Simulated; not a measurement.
# Ta2Cu2Ho2O8, PBE: a self-consistent calculation at fixed positions

Program: an electronic-structure code (development build), plane waves with its own PAW datasets. The cell is a known structure type with other elements put in, at an estimated volume. It was generated, and needn't be a real material.

## Input

Lengths are in Å, energies in eV and positions fractional. Keys for the starting density, mixing and convergence are left out.

```yaml
crystal:
  lattice:
    - [0.0, 6.353695, 0.0]
    - [6.18091, 0.0, 0.0]
    - [3.090455, 3.176848, -4.784409]
  atoms:
    - { symbol: Ta, position: [0.625, 0.375, 0.25] }
    - { symbol: Ta, position: [0.375, 0.625, 0.75] }
    - { symbol: Cu, position: [0.0, 0.0, 0.0] }
    - { symbol: Cu, position: [0.5, 0.0, 0.0] }
    - { symbol: Ho, position: [0.0, 0.0, 0.5] }
    - { symbol: Ho, position: [0.0, 0.5, 0.5] }
    - { symbol: O, position: [0.25, 0.25, 0.5] }
    - { symbol: O, position: [0.75, 0.25, 0.5] }
    - { symbol: O, position: [0.75, 0.75, 0.5] }
    - { symbol: O, position: [0.25, 0.75, 0.5] }
    - { symbol: O, position: [0.25, 0.25, 0.0] }
    - { symbol: O, position: [0.25, 0.75, 0.0] }
    - { symbol: O, position: [0.75, 0.25, 0.0] }
    - { symbol: O, position: [0.75, 0.75, 0.0] }
kpoints:
  mp_grid: { grid: [4, 4, 4], shift: [0.0, 0.0, 0.0] }
magnetization:
  spin_polarized: false
scf:
  occupations: { method: fermi_dirac }
  lower_state_search: "off"
hamiltonian:
  pseudopotentials: { kind: paw }
  xc: pbe
basis:
  ecutwfc: 420
```

## Result

- Free energy: -60298.1023 eV per cell, -4307.0073 eV per atom (its zero depends on the PAW datasets)
- Energy extrapolated to zero smearing: -60297.4201 eV per cell
- Valence electrons: 154
- k-points at the start of the run: 18
- Spin: not polarised

Electrons near each atom are the smooth valence density's integral over a sphere (radii in Å: Ta 1.40, Cu 1.40, Ho 1.40, O 0.95). The spheres may overlap, only waves up to 11 Å⁻¹ are summed, and the values aren't ionic charges.

| Atom | Electrons |
|---|---|
| Ta 1 | 11.59 |
| Ta 2 | 11.59 |
| Cu 3 | 18.33 |
| Cu 4 | 18.33 |
| Ho 5 | 19.33 |
| Ho 6 | 19.33 |
| O 7 | 5.73 |
| O 8 | 5.73 |
| O 9 | 5.73 |
| O 10 | 5.73 |
| O 11 | 5.67 |
| O 12 | 5.67 |
| O 13 | 5.67 |
| O 14 | 5.67 |

Long-wave Fourier components of the smooth valence density, as its integral over the cell times exp(-iG·r), in electrons:

| h k l | d, Å | Re | Im |
|---|---|---|---|
| 1 0 0 | 5.293 | 21.5 | 0.00 |
| 1 0 1 | 5.293 | -21.5 | 0.00 |
| 0 1 0 | 5.192 | 20.4 | 0.00 |
| 0 1 1 | 5.192 | 20.4 | 0.00 |
| 0 0 1 | 4.784 | -0.60 | 0.00 |
| 1 1 0 | 3.251 | 13.9 | 0.00 |
| 1 1 2 | 3.251 | -13.9 | 0.00 |
| 1 -1 1 | 3.251 | -13.9 | 0.00 |
| 1 -1 -1 | 3.251 | 13.9 | 0.00 |
| 2 0 1 | 3.177 | -12.0 | 0.00 |
| 0 2 1 | 3.091 | 15.1 | 0.00 |
| 1 0 2 | 2.851 | 35.2 | 0.00 |
| 1 0 -1 | 2.851 | -35.2 | 0.00 |
| 0 1 2 | 2.834 | 37.0 | 0.00 |

This state isn't known to be the ground state.
